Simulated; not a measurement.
# O8Na6Sb2, a composed functional: a self-consistent calculation at fixed positions

Program: an electronic-structure code (development build), plane waves with its own PAW datasets. The cell is strained, with displaced atoms. It was generated, and needn't be a real material.

## Input

Lengths are in Å, energies in eV and positions fractional. Keys for the starting density, mixing and convergence are left out.

```yaml
crystal:
  lattice:
    - [5.726422, -0.043161, -0.14306]
    - [-0.049119, 6.686761, 0.048274]
    - [-1.904512, 0.050811, 5.126425]
  atoms:
    - { symbol: O, position: [0.214479, 0.329029, 0.483891] }
    - { symbol: O, position: [0.766811, 0.32943, 0.044655] }
    - { symbol: O, position: [0.75051, 0.665018, 0.512386] }
    - { symbol: O, position: [0.216455, 0.648555, 0.941537] }
    - { symbol: Na, position: [0.485499, 0.39052, 0.229595] }
    - { symbol: Na, position: [0.490227, 0.607988, 0.725959] }
    - { symbol: Sb, position: [0.998239, 0.129768, 0.265573] }
    - { symbol: Sb, position: [0.005922, 0.860009, 0.74074] }
    - { symbol: O, position: [0.195465, 0.103288, 0.00935] }
    - { symbol: O, position: [0.780567, 0.108419, 0.501456] }
    - { symbol: O, position: [0.809889, 0.907107, 0.002898] }
    - { symbol: O, position: [0.222042, 0.894411, 0.511683] }
    - { symbol: Na, position: [0.517783, 0.872475, 0.269216] }
    - { symbol: Na, position: [0.508216, 0.130956, 0.764966] }
    - { symbol: Na, position: [0.999528, 0.623791, 0.23321] }
    - { symbol: Na, position: [0.005974, 0.379266, 0.752434] }
kpoints:
  mp_grid: { grid: [4, 3, 4], shift: [0.0, 0.5, 0.0] }
magnetization:
  spin_polarized: false
scf:
  occupations: { method: fermi_dirac, width: 0.0709 }
  lower_state_search: "off"
hamiltonian:
  pseudopotentials: { kind: paw }
  xc: { exchange: pbe, correlation: none }
basis:
  ecutwfc: 420
```

## Result

- Free energy: -26155.8627 eV per cell, -1634.7414 eV per atom (its zero depends on the PAW datasets)
- Energy extrapolated to zero smearing: -26155.8627 eV per cell
- Valence electrons: 132
- k-points at the start of the run: 26
- Spin: not polarised

Electrons near each atom are the smooth valence density's integral over a sphere (radii in Å: O 0.95, Na 1.40, Sb 1.40). The spheres may overlap, only waves up to 11 Å⁻¹ are summed, and the values aren't ionic charges.

| Atom | Electrons |
|---|---|
| O 1 | 5.74 |
| O 2 | 5.73 |
| O 3 | 5.70 |
| O 4 | 5.74 |
| Na 5 | 8.40 |
| Na 6 | 8.43 |
| Sb 7 | 13.72 |
| Sb 8 | 13.54 |
| O 9 | 5.68 |
| O 10 | 5.67 |
| O 11 | 5.71 |
| O 12 | 5.70 |
| Na 13 | 8.69 |
| Na 14 | 8.64 |
| Na 15 | 8.52 |
| Na 16 | 8.62 |

Long-wave Fourier components of the smooth valence density, as the integral over the cell of the density times exp(-iG·r), in electrons:

| h k l | d, Å | Re | Im |
|---|---|---|---|
| 0 1 0 | 6.686 | 10.2 | -0.51 |
| 1 0 0 | 5.318 | 17.3 | -0.29 |
| 0 0 1 | 5.077 | -1.76 | 0.44 |
| 1 0 -1 | 4.630 | -1.93 | -0.12 |
| 1 -1 0 | 4.180 | 7.57 | 2.08 |
| 1 1 0 | 4.144 | 7.79 | 2.15 |
| 0 1 1 | 4.071 | -9.58 | -3.44 |
| 0 1 -1 | 4.016 | 6.40 | -1.22 |
| 1 -1 -1 | 3.843 | -12.3 | -0.70 |
| 1 1 -1 | 3.771 | 12.5 | 3.62 |
| 0 2 0 | 3.343 | -3.59 | -1.10 |
| 1 0 1 | 3.136 | 4.82 | 0.05 |
| 1 1 1 | 2.843 | -1.63 | 6.26 |
| 1 -2 0 | 2.841 | -3.88 | -0.94 |

This state isn't known to be the ground state.
